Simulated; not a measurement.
# Pd5Sr, PBE: a self-consistent calculation at fixed positions

Program: an electronic-structure code (development build), plane waves with its own PAW datasets. The cell matches entry 1538074 of the Crystallography Open Database, at 1.047 times its volume per atom.

## Input

Lengths are in Å, energies in eV and positions fractional. Keys for the starting density, mixing and convergence are left out.

```yaml
crystal:
  lattice:
    - [2.733034, 4.733749, 0.0]
    - [-2.733034, 4.733749, 0.0]
    - [0.0, 0.0, 4.459775]
  atoms:
    - { symbol: Pd, position: [0.3333, 0.3334, 0.0] }
    - { symbol: Pd, position: [0.6666, 0.6667, 0.0] }
    - { symbol: Pd, position: [0.5, 0.5, 0.5] }
    - { symbol: Pd, position: [0.5, 0.0, 0.5] }
    - { symbol: Pd, position: [0.0, 0.5, 0.5] }
    - { symbol: Sr, position: [0.0, 0.0, 0.0] }
kpoints:
  mp_grid: { grid: [4, 4, 4], shift: [0.0, 0.0, 0.0] }
magnetization:
  spin_polarized: false
scf:
  occupations: { method: fermi_dirac }
  lower_state_search: "off"
hamiltonian:
  pseudopotentials: { kind: paw }
  xc: pbe
basis:
  ecutwfc: 420
```

## Result

- Free energy: -38410.7601 eV per cell, -6401.7934 eV per atom (its zero depends on the PAW datasets)
- Energy extrapolated to zero smearing: -38410.6836 eV per cell
- Valence electrons: 100
- k-points at the start of the run: 21
- Spin: not polarised

Electrons near each atom are the smooth valence density's integral over a sphere (radii in Å: Pd 1.40, Sr 1.40). The spheres may overlap, only waves up to 11 Å⁻¹ are summed, and the values aren't ionic charges.

| Atom | Electrons |
|---|---|
| Pd 1 | 17.27 |
| Pd 2 | 17.27 |
| Pd 3 | 17.29 |
| Pd 4 | 17.29 |
| Pd 5 | 17.29 |
| Sr 6 | 8.04 |

Long-wave Fourier components of the smooth valence density, as its integral over the cell times exp(-iG·r), in electrons:

| h k l | d, Å | Re | Im |
|---|---|---|---|
| 0 1 0 | 4.734 | -23.0 | 0.00 |
| 1 0 0 | 4.734 | -23.0 | 0.00 |
| 1 1 0 | 4.734 | -23.0 | 0.00 |
| 0 0 1 | 4.460 | -7.90 | 0.00 |
| 0 1 1 | 3.246 | 5.02 | 0.00 |
| 0 1 -1 | 3.246 | 5.02 | 0.00 |
| 1 0 1 | 3.246 | 5.02 | 0.00 |
| 1 0 -1 | 3.246 | 5.02 | 0.00 |
| 1 1 1 | 3.246 | 5.03 | 0.00 |
| 1 1 -1 | 3.246 | 5.03 | 0.00 |
| 1 -1 0 | 2.733 | 14.7 | 0.01 |
| 1 2 0 | 2.733 | 14.7 | -0.01 |
| 2 1 0 | 2.733 | 14.7 | 0.01 |
| 0 2 0 | 2.367 | 21.7 | 0.01 |

This state isn't known to be the ground state.
